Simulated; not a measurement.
# Pb2HgSnPd4, r2SCAN: a self-consistent calculation at fixed positions

Program: an electronic-structure code (development build), plane waves with its own PAW datasets. The cell is a known structure type with other elements put in, then strained and with its atoms displaced. It was generated, and needn't be a real material.

## Input

Lengths are in Å, energies in eV and positions fractional. Keys for the starting density, mixing and convergence are left out.

```yaml
crystal:
  lattice:
    - [-3.837899, 4.152717, 3.272703]
    - [3.79972, -3.965569, 3.008336]
    - [3.608677, 3.736347, -3.05313]
  atoms:
    - { symbol: Pb, position: [0.551454, 0.014018, 0.533586] }
    - { symbol: Pb, position: [0.988698, 0.494248, 0.490571] }
    - { symbol: Hg, position: [0.547121, 0.520459, 0.985849] }
    - { symbol: Sn, position: [0.013036, 0.993781, 0.987574] }
    - { symbol: Pd, position: [0.377739, 0.365479, 0.367687] }
    - { symbol: Pd, position: [0.597164, 0.950416, 0.030127] }
    - { symbol: Pd, position: [0.033259, 0.999311, 0.622059] }
    - { symbol: Pd, position: [0.965334, 0.603327, 0.024566] }
kpoints:
  mp_grid: { grid: [4, 4, 4], shift: [0.0, 0.0, 0.5] }
magnetization:
  spin_polarized: false
scf:
  occupations: { method: fermi_dirac }
  lower_state_search: "off"
hamiltonian:
  pseudopotentials: { kind: paw }
  xc: r2scan
basis:
  ecutwfc: 500
```

## Result

- Free energy: -71649.0867 eV per cell, -8956.1358 eV per atom (its zero depends on the PAW datasets)
- Energy extrapolated to zero smearing: -71649.0256 eV per cell
- Valence electrons: 134
- k-points at the start of the run: 32
- Spin: not polarised

Electrons near each atom are the smooth valence density's integral over a sphere (radii in Å: Pb 1.40, Hg 1.40, Sn 1.40, Pd 1.40). The spheres may overlap, only waves up to 11 Å⁻¹ are summed, and the values aren't ionic charges.

| Atom | Electrons |
|---|---|
| Pb 1 | 11.96 |
| Pb 2 | 11.99 |
| Hg 3 | 18.77 |
| Sn 4 | 12.82 |
| Pd 5 | 17.29 |
| Pd 6 | 17.29 |
| Pd 7 | 17.40 |
| Pd 8 | 17.41 |

Long-wave Fourier components of the smooth valence density, as its integral over the cell times exp(-iG·r), in electrons:

| h k l | d, Å | Re | Im |
|---|---|---|---|
| 1 -1 0 | 5.557 | 17.5 | -6.02 |
| 0 0 1 | 5.237 | 15.3 | -1.94 |
| 1 0 0 | 5.047 | 2.13 | 6.43 |
| 1 0 -1 | 4.808 | -1.89 | 5.79 |
| 0 1 -1 | 4.774 | -0.73 | 5.64 |
| 0 1 0 | 4.762 | 2.10 | 3.71 |
| 1 -1 1 | 3.934 | 8.38 | 0.56 |
| 1 -1 -1 | 3.699 | 4.78 | -4.93 |
| 2 -1 0 | 3.175 | -7.97 | -36.8 |
| 1 1 -1 | 3.137 | -7.29 | -19.0 |
| 2 -1 -1 | 3.051 | -3.00 | -21.2 |
| 1 0 1 | 3.041 | -8.60 | 28.7 |
| 1 -2 1 | 3.026 | 1.05 | 27.6 |
| 1 -2 0 | 2.966 | -3.25 | 29.5 |

This state isn't known to be the ground state.
